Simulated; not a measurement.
# Hg3Ge2S8K2, r2SCAN: a self-consistent calculation at fixed positions

Program: an electronic-structure code (development build), plane waves with its own PAW datasets. The cell is strained, with displaced atoms. It was generated, and needn't be a real material.

## Input

Lengths are in Å, energies in eV and positions fractional. Keys for the starting density, mixing and convergence are left out.

```yaml
crystal:
  lattice:
    - [4.954162, 4.324628, 0.098832]
    - [4.77875, -4.123326, -0.035891]
    - [0.72931, -0.138819, -9.876871]
  atoms:
    - { symbol: Hg, position: [0.637903, 0.366095, 0.497839] }
    - { symbol: Hg, position: [0.161565, 0.854886, 0.500577] }
    - { symbol: Hg, position: [0.476981, 0.516222, 0.003371] }
    - { symbol: Ge, position: [0.096184, 0.437188, 0.2649] }
    - { symbol: Ge, position: [0.559566, 0.892635, 0.736419] }
    - { symbol: S, position: [0.233801, 0.272754, 0.463416] }
    - { symbol: S, position: [0.72891, 0.784047, 0.54371] }
    - { symbol: S, position: [0.245579, 0.286072, 0.06947] }
    - { symbol: S, position: [0.717197, 0.748766, 0.916045] }
    - { symbol: S, position: [0.770296, 0.38452, 0.264883] }
    - { symbol: S, position: [0.610873, 0.242554, 0.747597] }
    - { symbol: S, position: [0.167448, 0.765834, 0.2538] }
    - { symbol: S, position: [0.237314, 0.833561, 0.744528] }
    - { symbol: K, position: [0.628616, 0.94595, 0.236376] }
    - { symbol: K, position: [0.052312, 0.353327, 0.766157] }
kpoints:
  mp_grid: { grid: [3, 3, 2], shift: [0.5, 0.0, 0.0] }
magnetization:
  spin_polarized: false
scf:
  occupations: { method: methfessel_paxton, width: 0.2471 }
  lower_state_search: "off"
hamiltonian:
  pseudopotentials: { kind: paw }
  xc: r2scan
basis:
  ecutwfc: 500
```

## Result

- Free energy: -60430.1258 eV per cell, -4028.6751 eV per atom (its zero depends on the PAW datasets)
- Energy extrapolated to zero smearing: -60430.1258 eV per cell
- Valence electrons: 154
- k-points at the start of the run: 10
- Spin: not polarised

Electrons near each atom are the smooth valence density's integral over a sphere (radii in Å: Hg 1.40, Ge 1.40, S 1.32, K 1.40). The spheres may overlap, only waves up to 11 Å⁻¹ are summed, and the values aren't ionic charges.

| Atom | Electrons |
|---|---|
| Hg 1 | 18.53 |
| Hg 2 | 18.52 |
| Hg 3 | 18.66 |
| Ge 4 | 13.23 |
| Ge 5 | 13.34 |
| S 6 | 5.27 |
| S 7 | 5.28 |
| S 8 | 5.37 |
| S 9 | 5.41 |
| S 10 | 5.39 |
| S 11 | 5.30 |
| S 12 | 5.34 |
| S 13 | 5.36 |
| K 14 | 7.82 |
| K 15 | 7.82 |

Long-wave Fourier components of the smooth valence density, as its integral over the cell times exp(-iG·r), in electrons:

| h k l | d, Å | Re | Im |
|---|---|---|---|
| 0 0 1 | 9.878 | -21.8 | 0.17 |
| 1 0 0 | 6.510 | -20.5 | -4.90 |
| 0 1 0 | 6.235 | -19.0 | 3.16 |
| 1 0 1 | 5.490 | -23.2 | -16.8 |
| 0 1 1 | 5.439 | -25.3 | 16.9 |
| 1 0 -1 | 5.383 | -7.07 | 14.8 |
| 0 1 -1 | 5.120 | -7.85 | -15.6 |
| 0 0 2 | 4.939 | 7.82 | 0.76 |
| 1 1 0 | 4.852 | 10.3 | -2.88 |
| 1 1 1 | 4.478 | -4.59 | 2.24 |
| 1 1 -1 | 4.242 | -23.8 | 2.57 |
| 1 -1 0 | 4.220 | -5.59 | -0.97 |
| 0 1 2 | 4.004 | -14.7 | -4.49 |
| 1 0 2 | 3.976 | -17.8 | 1.93 |

This state isn't known to be the ground state.
